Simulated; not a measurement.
# Ni2Mn2O6, r2SCAN: a self-consistent calculation at fixed positions

Program: an electronic-structure code (development build), plane waves with its own PAW datasets. The cell is a known structure type with other elements put in, at an estimated volume. It was generated, and needn't be a real material.

## Input

Lengths are in Å, energies in eV and positions fractional. Keys for the starting density, mixing and convergence are left out.

```yaml
crystal:
  lattice:
    - [2.55636322, 4.42774969, 0.0]
    - [-2.55636322, 4.42774969, 0.0]
    - [0.0, -2.95183279, 4.57722873]
  atoms:
    - { symbol: Ni, position: [0.2871, 0.2871, 0.8613] }
    - { symbol: Ni, position: [0.7871, 0.7871, 0.3613] }
    - { symbol: Mn, position: [0.0, 0.0, 0.0] }
    - { symbol: Mn, position: [0.5, 0.5, 0.5] }
    - { symbol: O, position: [0.109, 0.3638, 0.1923] }
    - { symbol: O, position: [0.7195, 0.109, 0.1923] }
    - { symbol: O, position: [0.3638, 0.7195, 0.1923] }
    - { symbol: O, position: [0.2195, 0.8638, 0.6923] }
    - { symbol: O, position: [0.8638, 0.609, 0.6923] }
    - { symbol: O, position: [0.609, 0.2195, 0.6923] }
kpoints:
  mp_grid: { grid: [4, 4, 4], shift: [0.0, 0.0, 0.5] }
magnetization:
  spin_polarized: false
scf:
  occupations: { method: fermi_dirac, width: 0.0278 }
  lower_state_search: "off"
hamiltonian:
  pseudopotentials: { kind: paw }
  xc: r2scan
total_charge: -2
basis:
  ecutwfc: 500
```

## Result

- Free energy: -22883.5442 eV per cell, -2288.3544 eV per atom (its zero depends on the PAW datasets)
- Energy extrapolated to zero smearing: -22883.5297 eV per cell
- Valence electrons: 104
- k-points at the start of the run: 10
- Spin: not polarised

Electrons near each atom are the smooth valence density's integral over a sphere (radii in Å: Ni 1.38, Mn 1.40, O 0.95). The spheres may overlap, only waves up to 11 Å⁻¹ are summed, and the values aren't ionic charges.

| Atom | Electrons |
|---|---|
| Ni 1 | 17.72 |
| Ni 2 | 17.72 |
| Mn 3 | 15.53 |
| Mn 4 | 15.53 |
| O 5 | 5.73 |
| O 6 | 5.73 |
| O 7 | 5.73 |
| O 8 | 5.73 |
| O 9 | 5.73 |
| O 10 | 5.73 |

Long-wave Fourier components of the smooth valence density, as its integral over the cell times exp(-iG·r), in electrons:

| h k l | d, Å | Re | Im |
|---|---|---|---|
| 0 1 -1 | 3.721 | 0.22 | -15.3 |
| 1 1 0 | 3.721 | 0.22 | 15.3 |
| 1 0 -1 | 3.721 | 0.22 | -15.3 |
| 0 1 1 | 2.713 | 31.4 | -21.4 |
| 1 0 1 | 2.713 | 31.4 | -21.4 |
| 1 1 -2 | 2.713 | 31.4 | 21.4 |
| 1 2 -1 | 2.556 | 32.4 | 0.00 |
| 1 -1 0 | 2.556 | 32.4 | 0.00 |
| 2 1 -1 | 2.556 | 32.4 | 0.00 |
| 0 0 2 | 2.289 | -2.94 | 8.71 |
| 1 2 0 | 2.232 | 15.7 | 6.00 |
| 1 2 -2 | 2.232 | -15.7 | 6.00 |
| 2 1 0 | 2.232 | -15.7 | -6.00 |
| 1 -1 1 | 2.232 | 15.7 | 6.00 |

This state isn't known to be the ground state.
